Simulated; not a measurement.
# Tm2Ho2Zn, r2SCAN: a self-consistent calculation at fixed positions

Program: an electronic-structure code (development build), plane waves with its own PAW datasets. The cell is a known structure type with other elements put in, at an estimated volume. It was generated, and needn't be a real material.

## Input

Lengths are in Å, energies in eV and positions fractional. Keys for the starting density, mixing and convergence are left out.

```yaml
crystal:
  lattice:
    - [4.650203, 0.0, 0.0]
    - [-2.325101, 4.027196, 0.0]
    - [0.0, 0.0, 7.455753]
  atoms:
    - { symbol: Tm, position: [0.3333, 0.6667, 0.36944] }
    - { symbol: Tm, position: [0.6667, 0.3333, 0.63056] }
    - { symbol: Ho, position: [0.3333, 0.6667, 0.76793] }
    - { symbol: Ho, position: [0.6667, 0.3333, 0.23207] }
    - { symbol: Zn, position: [0.0, 0.0, 0.0] }
kpoints:
  mp_grid: { grid: [5, 5, 3], shift: [0.0, 0.0, 0.5] }
magnetization:
  spin_polarized: false
scf:
  occupations: { method: cold, width: 0.0673 }
hamiltonian:
  pseudopotentials: { kind: paw }
  xc: r2scan
basis:
  ecutwfc: 500
```

## Result

- Free energy: -51821.2649 eV per cell, -10364.2530 eV per atom (its zero depends on the PAW datasets)
- Energy extrapolated to zero smearing: -51821.2629 eV per cell
- Valence electrons: 100
- k-points at the start of the run: 38 (the crystal's symmetry wasn't imposed)
- Spin: not polarised

Electrons near each atom are the smooth valence density's integral over a sphere (radii in Å: Tm 1.40, Ho 1.40, Zn 1.40). The spheres may overlap, only waves up to 11 Å⁻¹ are summed, and the values aren't ionic charges.

| Atom | Electrons |
|---|---|
| Tm 1 | 21.12 |
| Tm 2 | 21.12 |
| Ho 3 | 19.06 |
| Ho 4 | 19.06 |
| Zn 5 | 11.09 |

Long-wave Fourier components of the smooth valence density, as its integral over the cell times exp(-iG·r), in electrons:

| h k l | d, Å | Re | Im |
|---|---|---|---|
| 0 0 1 | 7.456 | -13.5 | 0.00 |
| 0 1 0 | 4.027 | -24.4 | 0.00 |
| 1 0 0 | 4.027 | -24.4 | 0.00 |
| 1 -1 0 | 4.027 | -24.4 | 0.00 |
| 0 0 2 | 3.728 | -22.8 | 0.00 |
| 0 1 1 | 3.543 | 15.2 | 0.00 |
| 0 1 -1 | 3.543 | 23.2 | 0.00 |
| 1 0 1 | 3.543 | 23.2 | 0.00 |
| 1 0 -1 | 3.543 | 15.2 | 0.00 |
| 1 -1 1 | 3.543 | 15.2 | 0.00 |
| 1 -1 -1 | 3.543 | 23.2 | 0.00 |
| 0 1 2 | 2.736 | -9.19 | 0.00 |
| 0 1 -2 | 2.736 | 51.9 | 0.00 |
| 1 0 2 | 2.736 | 51.9 | 0.00 |

This state isn't known to be the ground state.
